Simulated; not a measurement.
# Ir3B2, r2SCAN: a self-consistent calculation at fixed positions

Program: an electronic-structure code (development build), plane waves with its own PAW datasets. The cell is a crystal's, with a point defect. It was generated, and needn't be a real material.

## Input

Lengths are in Å, energies in eV and positions fractional. Keys for the starting density, mixing and convergence are left out.

```yaml
crystal:
  lattice:
    - [2.68483, 4.683028, -0.015873]
    - [-2.817579, 4.759671, -0.065691]
    - [0.028054, -0.026518, 3.072725]
  atoms:
    - { symbol: Ir, position: [0.539195, 0.469841, 0.476655] }
    - { symbol: Ir, position: [0.485122, 0.997293, 0.524307] }
    - { symbol: Ir, position: [0.034841, 0.52667, 0.461716] }
    - { symbol: B, position: [0.380955, 0.330943, 0.015236] }
    - { symbol: B, position: [0.628172, 0.716359, 0.021304] }
kpoints:
  mp_grid: { grid: [4, 4, 6], shift: [0.5, 0.0, 0.5] }
magnetization:
  spin_polarized: false
scf:
  occupations: { method: fermi_dirac }
  lower_state_search: "off"
hamiltonian:
  pseudopotentials: { kind: paw }
  xc: r2scan
basis:
  ecutwfc: 500
```

## Result

- Free energy: -36157.3233 eV per cell, -7231.4647 eV per atom (its zero depends on the PAW datasets)
- Energy extrapolated to zero smearing: -36157.2615 eV per cell
- Valence electrons: 57
- k-points at the start of the run: 48
- Spin: not polarised

Electrons near each atom are the smooth valence density's integral over a sphere (radii in Å: Ir 1.40, B 1.15). The spheres may overlap, only waves up to 11 Å⁻¹ are summed, and the values aren't ionic charges.

| Atom | Electrons |
|---|---|
| Ir 1 | 16.29 |
| Ir 2 | 16.27 |
| Ir 3 | 16.00 |
| B 4 | 3.32 |
| B 5 | 3.16 |

Long-wave Fourier components of the smooth valence density, as its integral over the cell times exp(-iG·r), in electrons:

| h k l | d, Å | Re | Im |
|---|---|---|---|
| 0 1 0 | 4.811 | -14.6 | 0.15 |
| 1 1 0 | 4.720 | -14.0 | 3.14 |
| 1 0 0 | 4.696 | -16.2 | -0.85 |
| 0 0 1 | 3.072 | -27.1 | -2.75 |
| 1 2 0 | 2.764 | -8.23 | -7.87 |
| 1 -1 0 | 2.750 | -7.89 | -3.51 |
| 2 1 0 | 2.699 | -5.18 | 8.92 |
| 0 1 -1 | 2.618 | 7.22 | -4.55 |
| 1 1 -1 | 2.595 | 5.96 | -1.00 |
| 1 0 1 | 2.579 | 6.95 | -1.26 |
| 1 0 -1 | 2.563 | 6.93 | 2.39 |
| 0 1 1 | 2.561 | 7.25 | 4.71 |
| 1 1 1 | 2.555 | 7.44 | -2.07 |
| 0 2 0 | 2.405 | 20.8 | 1.09 |

This state isn't known to be the ground state.
